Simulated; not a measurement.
# Cu8Pb2Sc2, PBE: a self-consistent calculation at fixed positions

Program: an electronic-structure code (development build), plane waves with its own PAW datasets. The cell is disordered. It was generated, and needn't be a real material.

## Input

Lengths are in Å, energies in eV and positions fractional. Keys for the starting density, mixing and convergence are left out.

```yaml
crystal:
  lattice:
    - [7.028123, 0.518634, -0.68588]
    - [-1.282461, 5.531084, -0.580057]
    - [1.259751, 0.212362, 5.138443]
  atoms:
    - { symbol: Cu, position: [0.209916, 0.969279, 0.843257] }
    - { symbol: Cu, position: [0.868113, 0.008992, 0.296484] }
    - { symbol: Cu, position: [0.190229, 0.333225, 0.151049] }
    - { symbol: Cu, position: [0.219187, 0.791294, 0.384012] }
    - { symbol: Cu, position: [0.932252, 0.240823, 0.834222] }
    - { symbol: Cu, position: [0.931966, 0.58961, 0.171991] }
    - { symbol: Cu, position: [0.243432, 0.435058, 0.611129] }
    - { symbol: Cu, position: [0.94642, 0.66225, 0.712581] }
    - { symbol: Pb, position: [0.471072, 0.090685, 0.147583] }
    - { symbol: Pb, position: [0.660624, 0.901368, 0.721783] }
    - { symbol: Sc, position: [0.655639, 0.35447, 0.539935] }
    - { symbol: Sc, position: [0.549894, 0.589606, 0.113496] }
kpoints:
  mp_grid: { grid: [3, 3, 4], shift: [0.0, 0.0, 0.0] }
magnetization:
  spin_polarized: false
scf:
  occupations: { method: fermi_dirac }
  lower_state_search: "off"
hamiltonian:
  pseudopotentials: { kind: paw }
  xc: pbe
basis:
  ecutwfc: 420
```

## Result

- Free energy: -81081.9271 eV per cell, -6756.8273 eV per atom (its zero depends on the PAW datasets)
- Energy extrapolated to zero smearing: -81081.8138 eV per cell
- Valence electrons: 202
- k-points at the start of the run: 19
- Spin: not polarised

Electrons near each atom are the smooth valence density's integral over a sphere (radii in Å: Cu 1.40, Pb 1.40, Sc 1.40). The spheres may overlap, only waves up to 11 Å⁻¹ are summed, and the values aren't ionic charges.

| Atom | Electrons |
|---|---|
| Cu 1 | 18.44 |
| Cu 2 | 18.36 |
| Cu 3 | 18.56 |
| Cu 4 | 18.56 |
| Cu 5 | 18.57 |
| Cu 6 | 18.56 |
| Cu 7 | 18.38 |
| Cu 8 | 18.65 |
| Pb 9 | 12.44 |
| Pb 10 | 12.39 |
| Sc 11 | 9.62 |
| Sc 12 | 9.58 |

Long-wave Fourier components of the smooth valence density, as its integral over the cell times exp(-iG·r), in electrons:

| h k l | d, Å | Re | Im |
|---|---|---|---|
| 1 0 0 | 6.948 | 44.0 | -16.5 |
| 0 1 0 | 5.624 | -2.95 | 2.06 |
| 0 0 1 | 5.215 | 4.14 | -1.69 |
| 1 -1 0 | 4.674 | -7.44 | 0.35 |
| 1 0 1 | 4.461 | 1.48 | 9.34 |
| 1 1 0 | 4.121 | -14.6 | 11.6 |
| 0 1 -1 | 4.018 | 4.37 | -16.3 |
| 1 0 -1 | 3.931 | 6.67 | -5.44 |
| 1 -1 1 | 3.811 | 7.53 | -7.27 |
| 0 1 1 | 3.656 | 9.05 | -14.1 |
| 2 0 0 | 3.474 | -16.2 | 7.90 |
| 1 1 1 | 3.247 | -7.47 | -30.9 |
| 1 -1 -1 | 3.224 | 5.47 | 0.17 |
| 1 1 -1 | 3.220 | -35.6 | -27.3 |

This state isn't known to be the ground state.
